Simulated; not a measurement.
# Tl4Na4, HSE06: a self-consistent calculation at fixed positions

Program: an electronic-structure code (development build), plane waves with its own PAW datasets. The cell is strained, with displaced atoms. It was generated, and needn't be a real material.

## Input

Lengths are in Å, energies in eV and positions fractional. Keys for the starting density, mixing and convergence are left out.

```yaml
crystal:
  lattice:
    - [-7.536666, 3.808845, 3.770567]
    - [3.732573, 0.007496, 3.691551]
    - [3.739711, 3.751245, 0.000358]
  atoms:
    - { symbol: Tl, position: [0.24752, 0.707212, 0.869323] }
    - { symbol: Tl, position: [0.742416, 0.237432, 0.200072] }
    - { symbol: Tl, position: [0.397916, 0.185339, 0.145893] }
    - { symbol: Tl, position: [0.876236, 0.634322, 0.572638] }
    - { symbol: Na, position: [0.997463, 0.944963, 0.085887] }
    - { symbol: Na, position: [0.491054, 0.461742, 0.49108] }
    - { symbol: Na, position: [0.106484, 0.391225, 0.346991] }
    - { symbol: Na, position: [0.67262, 0.830711, 0.888639] }
kpoints:
  mp_grid: { grid: [1, 3, 3], shift: [0, 0, 0] }
magnetization:
  spin_polarized: false
scf:
  occupations: { method: fermi_dirac }
hamiltonian:
  pseudopotentials: { kind: paw }
  xc: hse06
basis:
  ecutwfc: 420
```

## Result

The hybrid ran on the mesh above. Its free energy and density were then corrected to a 2×4×4 mesh, by adding the change that a PBE run showed between the two meshes.

- Free energy: -51736.4842 eV per cell, -6467.0605 eV per atom (its zero depends on the PAW datasets)
- Valence electrons: 88
- k-points at the start of the run: 5
- Spin: not polarised

Electrons near each atom are the smooth valence density's integral over a sphere (radii in Å: Tl 1.40, Na 1.40). The spheres may overlap, only waves up to 11 Å⁻¹ are summed, and the values aren't ionic charges.

| Atom | Electrons |
|---|---|
| Tl 1 | 11.31 |
| Tl 2 | 11.33 |
| Tl 3 | 11.32 |
| Tl 4 | 11.33 |
| Na 5 | 8.36 |
| Na 6 | 8.33 |
| Na 7 | 8.34 |
| Na 8 | 8.32 |

Long-wave Fourier components of the smooth valence density, as its integral over the cell times exp(-iG·r), in electrons:

| h k l | d, Å | Re | Im |
|---|---|---|---|
| 1 0 0 | 8.723 | 1.27 | 3.13 |
| 0 0 1 | 4.515 | 7.09 | -11.2 |
| 1 -1 -1 | 4.505 | -1.55 | 3.91 |
| 0 1 0 | 4.463 | -6.81 | 0.68 |
| 2 0 0 | 4.361 | -3.55 | 4.88 |
| 0 1 1 | 4.312 | -6.56 | -0.91 |
| 1 0 -1 | 4.311 | -3.14 | -3.48 |
| 1 -1 0 | 4.300 | 1.12 | -6.08 |
| 1 0 1 | 3.764 | -2.16 | -5.22 |
| 2 -1 -1 | 3.752 | 1.01 | 6.46 |
| 1 1 0 | 3.711 | -0.05 | 12.9 |
| 2 -1 0 | 3.445 | -2.46 | 5.13 |
| 1 1 1 | 3.438 | 11.5 | 1.53 |
| 2 0 -1 | 3.433 | -11.8 | 3.78 |

This state isn't known to be the ground state.
